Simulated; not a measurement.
# Cd4C4N8Zn, PBE: a self-consistent calculation at fixed positions

Program: an electronic-structure code (development build), plane waves with its own PAW datasets. The cell is a crystal's, with a point defect. It was generated, and needn't be a real material.

## Input

Lengths are in Å, energies in eV and positions fractional. Keys for the starting density, mixing and convergence are left out.

```yaml
crystal:
  lattice:
    - [5.51355, 3.182055, 0.058041]
    - [0.032995, 4.277666, 5.00557]
    - [3.715889, -2.098905, 4.996031]
  atoms:
    - { symbol: Cd, position: [0.989593, 0.008008, 0.011976] }
    - { symbol: Cd, position: [0.988316, 0.50187, 0.499883] }
    - { symbol: Cd, position: [0.513315, 0.245786, 0.741308] }
    - { symbol: Cd, position: [0.506229, 0.756165, 0.242974] }
    - { symbol: C, position: [0.993309, 0.991617, 0.504304] }
    - { symbol: C, position: [0.999955, 0.493288, 0.007078] }
    - { symbol: C, position: [0.501744, 0.256266, 0.233916] }
    - { symbol: C, position: [0.498206, 0.74982, 0.733202] }
    - { symbol: "N", position: [0.090117, 0.36332, 0.863026] }
    - { symbol: "N", position: [0.101497, 0.86554, 0.369364] }
    - { symbol: "N", position: [0.574398, 0.131652, 0.137307] }
    - { symbol: "N", position: [0.591706, 0.618197, 0.626854] }
    - { symbol: "N", position: [0.424748, 0.388563, 0.367246] }
    - { symbol: "N", position: [0.410303, 0.867122, 0.866518] }
    - { symbol: "N", position: [0.91686, 0.125931, 0.615172] }
    - { symbol: "N", position: [0.91026, 0.628207, 0.143846] }
    - { symbol: Zn, position: [0.782014, 0.828151, 0.762173] }
kpoints:
  mp_grid: { grid: [3, 3, 3], shift: [0.5, 0.5, 0.5] }
magnetization:
  spin_polarized: false
scf:
  occupations: { method: fermi_dirac, width: 0.1171 }
  lower_state_search: "off"
hamiltonian:
  pseudopotentials: { kind: paw }
  xc: pbe
basis:
  ecutwfc: 420
```

## Result

- Free energy: -40404.2404 eV per cell, -2376.7200 eV per atom (its zero depends on the PAW datasets)
- Energy extrapolated to zero smearing: -40404.1844 eV per cell
- Valence electrons: 148
- k-points at the start of the run: 14
- Spin: not polarised

Electrons near each atom are the smooth valence density's integral over a sphere (radii in Å: Cd 1.40, C 1.06, N 1.02, Zn 1.40). The spheres may overlap, only waves up to 11 Å⁻¹ are summed, and the values aren't ionic charges.

| Atom | Electrons |
|---|---|
| Cd 1 | 18.58 |
| Cd 2 | 18.64 |
| Cd 3 | 18.60 |
| Cd 4 | 18.59 |
| C 5 | 5.12 |
| C 6 | 4.43 |
| C 7 | 5.40 |
| C 8 | 5.38 |
| N 9 | 4.99 |
| N 10 | 5.13 |
| N 11 | 5.57 |
| N 12 | 5.39 |
| N 13 | 5.08 |
| N 14 | 5.26 |
| N 15 | 5.33 |
| N 16 | 5.04 |
| Zn 17 | 11.66 |

Long-wave Fourier components of the smooth valence density, as its integral over the cell times exp(-iG·r), in electrons:

| h k l | d, Å | Re | Im |
|---|---|---|---|
| 0 1 0 | 5.929 | 5.36 | 8.97 |
| 0 0 1 | 5.914 | -0.48 | 8.57 |
| 1 0 0 | 5.818 | 1.60 | 14.7 |
| 0 1 1 | 4.981 | 47.3 | 4.16 |
| 1 1 1 | 4.890 | -6.12 | -6.64 |
| 1 1 0 | 4.765 | -7.03 | 5.16 |
| 1 0 1 | 4.764 | -10.3 | 1.06 |
| 1 -1 0 | 3.728 | 7.54 | 2.56 |
| 1 0 -1 | 3.721 | 9.29 | -1.13 |
| 0 1 -1 | 3.682 | 8.74 | -3.34 |
| 1 2 1 | 3.219 | 0.39 | -9.89 |
| 1 1 2 | 3.214 | 8.06 | -8.79 |
| 1 -1 -1 | 3.196 | 4.99 | -2.32 |
| 2 1 1 | 3.124 | 26.2 | -7.71 |

This state isn't known to be the ground state.
